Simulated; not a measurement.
# Au8TlSe2Co2, r2SCAN: a self-consistent calculation at fixed positions

Program: an electronic-structure code (development build), plane waves with its own PAW datasets. The cell is a stack of two films. It was generated, and needn't be a real material.

## Input

Lengths are in Å, energies in eV and positions fractional. Keys for the starting density, mixing and convergence are left out.

```yaml
crystal:
  lattice:
    - [3.655575, 0.026615, -0.014966]
    - [0.026615, 3.570836, 0.035166]
    - [-0.08317, 0.195424, 20.193368]
  atoms:
    - { symbol: Au, position: [0.69469, 0.406857, 0.11263] }
    - { symbol: Au, position: [0.691396, 0.345541, 0.240235] }
    - { symbol: Au, position: [0.683492, 0.296039, 0.39741] }
    - { symbol: Au, position: [0.702713, 0.353693, 0.536986] }
    - { symbol: Au, position: [0.24784, 0.860581, 0.036895] }
    - { symbol: Au, position: [0.217998, 0.790136, 0.190182] }
    - { symbol: Au, position: [0.179871, 0.771808, 0.343218] }
    - { symbol: Au, position: [0.144722, 0.857042, 0.476084] }
    - { symbol: Tl, position: [0.842331, 0.548677, 0.815756] }
    - { symbol: Se, position: [0.413144, 0.968142, 0.946594] }
    - { symbol: Se, position: [0.487053, 0.154125, 0.70924] }
    - { symbol: Co, position: [0.397599, 0.573844, 0.620451] }
    - { symbol: Co, position: [0.954828, 0.129428, 0.628255] }
kpoints:
  mp_grid: { grid: [5, 5, 1], shift: [0.5, 0.0, 0.0] }
magnetization:
  spin_polarized: false
scf:
  occupations: { method: fermi_dirac, width: 0.0544 }
  lower_state_search: "off"
hamiltonian:
  pseudopotentials: { kind: paw }
  xc: r2scan
basis:
  ecutwfc: 500
```

## Result

- Free energy: -137978.2900 eV per cell, -10613.7146 eV per atom (its zero depends on the PAW datasets)
- Energy extrapolated to zero smearing: -137978.2405 eV per cell
- Valence electrons: 231
- k-points at the start of the run: 13
- Spin: not polarised

Electrons near each atom are the smooth valence density's integral over a sphere (radii in Å: Au 1.40, Tl 1.40, Se 1.40, Co 1.39). The spheres may overlap, only waves up to 11 Å⁻¹ are summed, and the values aren't ionic charges.

| Atom | Electrons |
|---|---|
| Au 1 | 17.84 |
| Au 2 | 17.91 |
| Au 3 | 17.87 |
| Au 4 | 18.24 |
| Au 5 | 18.35 |
| Au 6 | 17.92 |
| Au 7 | 17.81 |
| Au 8 | 17.87 |
| Tl 9 | 11.17 |
| Se 10 | 15.81 |
| Se 11 | 15.13 |
| Co 12 | 16.98 |
| Co 13 | 17.02 |

Long-wave Fourier components of the smooth valence density, as its integral over the cell times exp(-iG·r), in electrons:

| h k l | d, Å | Re | Im |
|---|---|---|---|
| 0 0 1 | 20.190 | -29.5 | -22.2 |
| 0 0 2 | 10.095 | 10.0 | -31.2 |
| 0 0 3 | 6.730 | 9.54 | 3.98 |
| 0 0 4 | 5.048 | -11.8 | 10.3 |
| 0 0 5 | 4.038 | 20.3 | -5.73 |
| 1 0 0 | 3.655 | -17.7 | -3.73 |
| 1 0 -1 | 3.602 | -9.55 | -4.96 |
| 1 0 1 | 3.591 | -14.1 | -19.4 |
| 0 1 0 | 3.570 | -0.71 | -3.85 |
| 0 1 1 | 3.527 | 26.2 | 28.4 |
| 0 1 -1 | 3.504 | -4.47 | 10.3 |
| 1 0 -2 | 3.446 | -0.28 | -20.1 |
| 1 0 2 | 3.428 | 2.54 | -4.48 |
| 0 1 2 | 3.387 | 2.20 | 21.5 |

This state isn't known to be the ground state.
